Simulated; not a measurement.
# Ga9N8C, r2SCAN: a self-consistent calculation at fixed positions

Program: an electronic-structure code (development build), plane waves with its own PAW datasets. The cell is a slab in vacuum. It was generated, and needn't be a real material.

## Input

Lengths are in Å, energies in eV and positions fractional. Keys for the starting density, mixing and convergence are left out.

```yaml
crystal:
  lattice:
    - [9.65998024, 0.0, 0.0]
    - [-4.82999012, 8.36578829, 0.0]
    - [0.0, 0.0, 12.0]
  atoms:
    - { symbol: Ga, position: [0.99655944, 0.99827972, 0.5] }
    - { symbol: Ga, position: [0.0, 0.333333333, 0.5] }
    - { symbol: Ga, position: [0.0, 0.666666667, 0.5] }
    - { symbol: Ga, position: [0.333333333, 0.0, 0.5] }
    - { symbol: Ga, position: [0.333333333, 0.333333333, 0.5] }
    - { symbol: Ga, position: [0.333333333, 0.666666667, 0.5] }
    - { symbol: Ga, position: [0.668386947, 0.99827972, 0.5] }
    - { symbol: Ga, position: [0.666666667, 0.333333333, 0.5] }
    - { symbol: Ga, position: [0.668386947, 0.670107227, 0.5] }
    - { symbol: "N", position: [0.111111111, 0.222222222, 0.5] }
    - { symbol: "N", position: [0.111111111, 0.555555556, 0.5] }
    - { symbol: "N", position: [0.111111111, 0.888888889, 0.5] }
    - { symbol: "N", position: [0.444444444, 0.222222222, 0.5] }
    - { symbol: "N", position: [0.444444444, 0.555555556, 0.5] }
    - { symbol: "N", position: [0.444444444, 0.888888889, 0.5] }
    - { symbol: "N", position: [0.777777778, 0.222222222, 0.5] }
    - { symbol: "N", position: [0.777777778, 0.555555556, 0.5] }
    - { symbol: C, position: [0.777777778, 0.888888889, 0.5], spin: 1.0 }
kpoints:
  mp_grid: { grid: [2, 2, 1], shift: [0.0, 0.0, 0.0] }
magnetization:
  spin_polarized: true
scf:
  occupations: { method: fermi_dirac, width: 0.0209 }
hamiltonian:
  pseudopotentials: { kind: paw }
  xc: r2scan
basis:
  ecutwfc: 500
```

## Result

- Free energy: -37442.7019 eV per cell, -2080.1501 eV per atom (its zero depends on the PAW datasets)
- Energy extrapolated to zero smearing: -37442.7019 eV per cell
- Valence electrons: 161
- k-points at the start of the run: 2
- Spin: collinear
- Total spin moment of the cell: about 1.0 μB

Electrons near each atom are the smooth valence density's integral over a sphere (radii in Å: Ga 1.40, N 1.02, C 1.06). The spheres may overlap, only waves up to 11 Å⁻¹ are summed, and the values aren't ionic charges. The spin moments are the program's own, from other spheres that don't overlap.

| Atom | Electrons | Spin moment, μB |
|---|---|---|
| Ga 1 | 12.95 | 0.01 |
| Ga 2 | 12.91 | 0.00 |
| Ga 3 | 12.91 | 0.00 |
| Ga 4 | 12.91 | 0.00 |
| Ga 5 | 12.91 | 0.00 |
| Ga 6 | 12.91 | 0.00 |
| Ga 7 | 12.95 | 0.01 |
| Ga 8 | 12.91 | 0.00 |
| Ga 9 | 12.95 | 0.01 |
| N 10 | 5.01 | 0.02 |
| N 11 | 5.02 | 0.01 |
| N 12 | 5.01 | 0.02 |
| N 13 | 5.02 | 0.01 |
| N 14 | 5.01 | 0.02 |
| N 15 | 5.01 | 0.02 |
| N 16 | 5.01 | 0.02 |
| N 17 | 5.01 | 0.02 |
| C 18 | 4.03 | 0.37 |

Long-wave Fourier components of the smooth valence density, as its integral over the cell times exp(-iG·r), in electrons:

| h k l | d, Å | Re | Im |
|---|---|---|---|
| 0 0 1 | 12.000 | -157 | 0.00 |
| 0 1 0 | 8.366 | -0.59 | -0.30 |
| 1 0 0 | 8.366 | 0.03 | -0.66 |
| 1 -1 0 | 8.366 | -0.59 | -0.30 |
| 0 1 1 | 6.863 | 0.58 | 0.30 |
| 0 1 -1 | 6.863 | 0.58 | 0.30 |
| 1 0 1 | 6.863 | -0.03 | 0.65 |
| 1 0 -1 | 6.863 | -0.03 | 0.65 |
| 1 -1 1 | 6.863 | 0.58 | 0.30 |
| 1 -1 -1 | 6.863 | 0.58 | 0.30 |
| 0 0 2 | 6.000 | 145 | 0.00 |
| 0 1 2 | 4.876 | -0.56 | -0.29 |
| 0 1 -2 | 4.876 | -0.56 | -0.29 |
| 1 0 2 | 4.876 | 0.03 | -0.63 |

This state isn't known to be the ground state.
